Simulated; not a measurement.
# Yb4Ni4Al4, PBE: a self-consistent calculation at fixed positions

Program: an electronic-structure code (development build), plane waves with its own PAW datasets. The cell is a known structure type with other elements put in, then strained and with its atoms displaced. It was generated, and needn't be a real material.

## Input

Lengths are in Å, energies in eV and positions fractional. Keys for the starting density, mixing and convergence are left out.

```yaml
crystal:
  lattice:
    - [6.635436, 0.02993, -0.045056]
    - [0.018265, 4.044937, 0.06439]
    - [-0.052599, 0.123178, 8.164991]
  atoms:
    - { symbol: Yb, position: [0.028686, 0.224705, 0.674458] }
    - { symbol: Yb, position: [0.506044, 0.730537, 0.199427] }
    - { symbol: Yb, position: [0.523036, 0.258296, 0.829948] }
    - { symbol: Yb, position: [0.00913, 0.746268, 0.324481] }
    - { symbol: Ni, position: [0.250775, 0.231959, 0.369068] }
    - { symbol: Ni, position: [0.207217, 0.729881, 0.875604] }
    - { symbol: Ni, position: [0.774504, 0.25293, 0.124075] }
    - { symbol: Ni, position: [0.724996, 0.777234, 0.629648] }
    - { symbol: Al, position: [0.12084, 0.268294, 0.037542] }
    - { symbol: Al, position: [0.342679, 0.773542, 0.562122] }
    - { symbol: Al, position: [0.608903, 0.256085, 0.449984] }
    - { symbol: Al, position: [0.872341, 0.74798, 0.929757] }
kpoints:
  mp_grid: { grid: [3, 5, 3], shift: [0.0, 0.0, 0.0] }
magnetization:
  spin_polarized: false
scf:
  occupations: { method: fermi_dirac }
  lower_state_search: "off"
hamiltonian:
  pseudopotentials: { kind: paw }
  xc: pbe
basis:
  ecutwfc: 420
```

## Result

- Free energy: -80693.8612 eV per cell, -6724.4884 eV per atom (its zero depends on the PAW datasets)
- Energy extrapolated to zero smearing: -80693.5973 eV per cell
- Valence electrons: 180
- k-points at the start of the run: 23
- Spin: not polarised

Electrons near each atom are the smooth valence density's integral over a sphere (radii in Å: Yb 1.40, Ni 1.38, Al 1.40). The spheres may overlap, only waves up to 11 Å⁻¹ are summed, and the values aren't ionic charges.

| Atom | Electrons |
|---|---|
| Yb 1 | 22.16 |
| Yb 2 | 22.12 |
| Yb 3 | 22.08 |
| Yb 4 | 22.19 |
| Ni 5 | 17.78 |
| Ni 6 | 17.81 |
| Ni 7 | 17.67 |
| Ni 8 | 17.64 |
| Al 9 | 2.29 |
| Al 10 | 2.23 |
| Al 11 | 2.18 |
| Al 12 | 2.32 |

Long-wave Fourier components of the smooth valence density, as its integral over the cell times exp(-iG·r), in electrons:

| h k l | d, Å | Re | Im |
|---|---|---|---|
| 0 0 1 | 8.161 | -1.63 | -1.14 |
| 1 0 0 | 6.635 | 4.45 | -1.38 |
| 1 0 -1 | 5.183 | -22.8 | 3.37 |
| 1 0 1 | 5.115 | -24.4 | 5.69 |
| 0 0 2 | 4.081 | -46.0 | 4.91 |
| 0 1 0 | 4.043 | 1.38 | -0.14 |
| 0 1 1 | 3.669 | 14.8 | 0.57 |
| 0 1 -1 | 3.579 | -28.4 | -7.00 |
| 1 0 -2 | 3.497 | -49.0 | 0.88 |
| 1 1 0 | 3.467 | 3.87 | 1.59 |
| 1 0 2 | 3.455 | 55.5 | 0.35 |
| 1 -1 0 | 3.438 | 4.87 | 1.51 |
| 2 0 0 | 3.317 | 13.6 | -21.8 |
| 1 1 1 | 3.214 | 31.1 | 5.95 |

This state isn't known to be the ground state.
